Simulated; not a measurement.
# F6PtZn, PBEsol with spin-orbit coupling: a self-consistent calculation at fixed positions

Program: an electronic-structure code (development build), plane waves with its own PAW datasets. The cell is a known structure type with other elements put in, at an estimated volume. It was generated, and needn't be a real material.

## Input

Lengths are in Å, energies in eV and positions fractional. Keys for the starting density, mixing and convergence are left out.

```yaml
crystal:
  lattice:
    - [2.516685, 4.35902, 0.0]
    - [-2.516685, 4.35902, 0.0]
    - [0.0, -2.906014, 4.640187]
  atoms:
    - { symbol: F, position: [0.244, 0.624, 0.775] }
    - { symbol: F, position: [0.907, 0.244, 0.775] }
    - { symbol: F, position: [0.624, 0.907, 0.775] }
    - { symbol: F, position: [0.756, 0.376, 0.225] }
    - { symbol: F, position: [0.093, 0.756, 0.225] }
    - { symbol: F, position: [0.376, 0.093, 0.225] }
    - { symbol: Pt, position: [0.0, 0.0, 0.0] }
    - { symbol: Zn, position: [0.5, 0.5, 0.5] }
kpoints:
  mp_grid: { grid: [4, 4, 4], shift: [0.0, 0.0, 0.0] }
magnetization:
  noncollinear: true
  spin_orbit: true
scf:
  occupations: { method: fermi_dirac, width: 0.0101 }
hamiltonian:
  pseudopotentials: { kind: paw_fr }
  xc: pbesol
basis:
  ecutwfc: 420
```

## Result

- Free energy: -20498.0137 eV per cell, -2562.2517 eV per atom (its zero depends on the PAW datasets)
- Energy extrapolated to zero smearing: -20498.0137 eV per cell
- Valence electrons: 72
- k-points at the start of the run: 64 (the crystal's symmetry wasn't imposed)
- Spin: spinor wavefunctions, with every site's spin moment under 0.01 μB

Electrons near each atom are the smooth valence density's integral over a sphere (radii in Å: F 0.96, Pt 1.40, Zn 1.40). The spheres may overlap, only waves up to 11 Å⁻¹ are summed, and the values aren't ionic charges.

| Atom | Electrons |
|---|---|
| F 1 | 6.75 |
| F 2 | 6.75 |
| F 3 | 6.75 |
| F 4 | 6.75 |
| F 5 | 6.75 |
| F 6 | 6.75 |
| Pt 7 | 18.18 |
| Zn 8 | 11.13 |

Long-wave Fourier components of the smooth valence density, as its integral over the cell times exp(-iG·r), in electrons:

| h k l | d, Å | Re | Im |
|---|---|---|---|
| 0 0 1 | 4.640 | 10.0 | 0.00 |
| 0 1 0 | 4.160 | 5.66 | 0.00 |
| 1 0 0 | 4.160 | 5.66 | 0.00 |
| 1 1 -1 | 4.160 | 5.66 | 0.00 |
| 0 1 -1 | 3.694 | 24.7 | 0.00 |
| 1 0 -1 | 3.694 | 24.7 | 0.00 |
| 1 1 0 | 3.694 | 24.7 | 0.00 |
| 0 1 1 | 2.720 | 15.2 | 0.00 |
| 1 0 1 | 2.720 | 15.2 | 0.00 |
| 1 1 -2 | 2.720 | 15.2 | 0.00 |
| 1 -1 0 | 2.517 | 2.34 | 0.00 |
| 1 2 -1 | 2.517 | 2.34 | 0.00 |
| 2 1 -1 | 2.517 | 2.34 | 0.00 |
| 0 1 -2 | 2.346 | 0.15 | 0.00 |

This state isn't known to be the ground state.
